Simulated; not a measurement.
# F6Ge, a composed functional: a self-consistent calculation at fixed positions

Program: an electronic-structure code (development build), plane waves with its own PAW datasets. The cell is a known structure type with other elements put in, then strained and with its atoms displaced. It was generated, and needn't be a real material.

## Input

Lengths are in Å, energies in eV and positions fractional. Keys for the starting density, mixing and convergence are left out.

```yaml
crystal:
  lattice:
    - [3.074132, 0.056221, -0.043203]
    - [-1.488377, 2.670976, 0.100825]
    - [-1.652735, 1.150866, 9.328459]
  atoms:
    - { symbol: F, position: [0.328669, 0.743537, 0.862792] }
    - { symbol: F, position: [0.673999, 0.253582, 0.128403] }
    - { symbol: F, position: [0.434928, 0.578231, 0.270636] }
    - { symbol: F, position: [0.591863, 0.432495, 0.714681] }
    - { symbol: Ge, position: [0.982286, 0.984741, 0.002246] }
    - { symbol: F, position: [0.140424, 0.888099, 0.405747] }
    - { symbol: F, position: [0.802685, 0.106878, 0.596139] }
kpoints:
  mp_grid: { grid: [7, 7, 2], shift: [0.0, 0.0, 0.0] }
magnetization:
  spin_polarized: false
scf:
  occupations: { method: cold, width: 0.085 }
  lower_state_search: "off"
hamiltonian:
  pseudopotentials: { kind: paw }
  xc: { exchange: r2scan, correlation: pbe }
basis:
  ecutwfc: 500
```

## Result

- Free energy: -9142.8404 eV per cell, -1306.1201 eV per atom (its zero depends on the PAW datasets)
- Energy extrapolated to zero smearing: -9142.8393 eV per cell
- Valence electrons: 56
- k-points at the start of the run: 50
- Spin: not polarised

Electrons near each atom are the smooth valence density's integral over a sphere (radii in Å: F 0.96, Ge 1.40). The spheres may overlap, only waves up to 11 Å⁻¹ are summed, and the values aren't ionic charges.

| Atom | Electrons |
|---|---|
| F 1 | 6.67 |
| F 2 | 6.71 |
| F 3 | 6.44 |
| F 4 | 6.42 |
| Ge 5 | 12.71 |
| F 6 | 6.32 |
| F 7 | 6.32 |

Long-wave Fourier components of the smooth valence density, as its integral over the cell times exp(-iG·r), in electrons:

| h k l | d, Å | Re | Im |
|---|---|---|---|
| 0 0 1 | 9.265 | 8.53 | 0.01 |
| 0 0 2 | 4.633 | 2.97 | -1.46 |
| 0 0 3 | 3.088 | 8.72 | -0.40 |
| 1 0 0 | 2.701 | 0.09 | 2.54 |
| 0 1 1 | 2.675 | 4.29 | 0.51 |
| 0 1 0 | 2.666 | 7.15 | 1.28 |
| 1 0 -1 | 2.660 | 5.97 | 0.80 |
| 1 -1 -1 | 2.628 | 4.48 | 2.32 |
| 1 -1 0 | 2.555 | 4.08 | -0.26 |
| 1 0 1 | 2.530 | 0.57 | -0.38 |
| 1 -1 -2 | 2.502 | 2.53 | -1.25 |
| 0 1 2 | 2.484 | 2.66 | 0.33 |
| 0 1 -1 | 2.462 | 3.29 | 0.78 |
| 1 0 -2 | 2.434 | 0.80 | -0.53 |

This state isn't known to be the ground state.
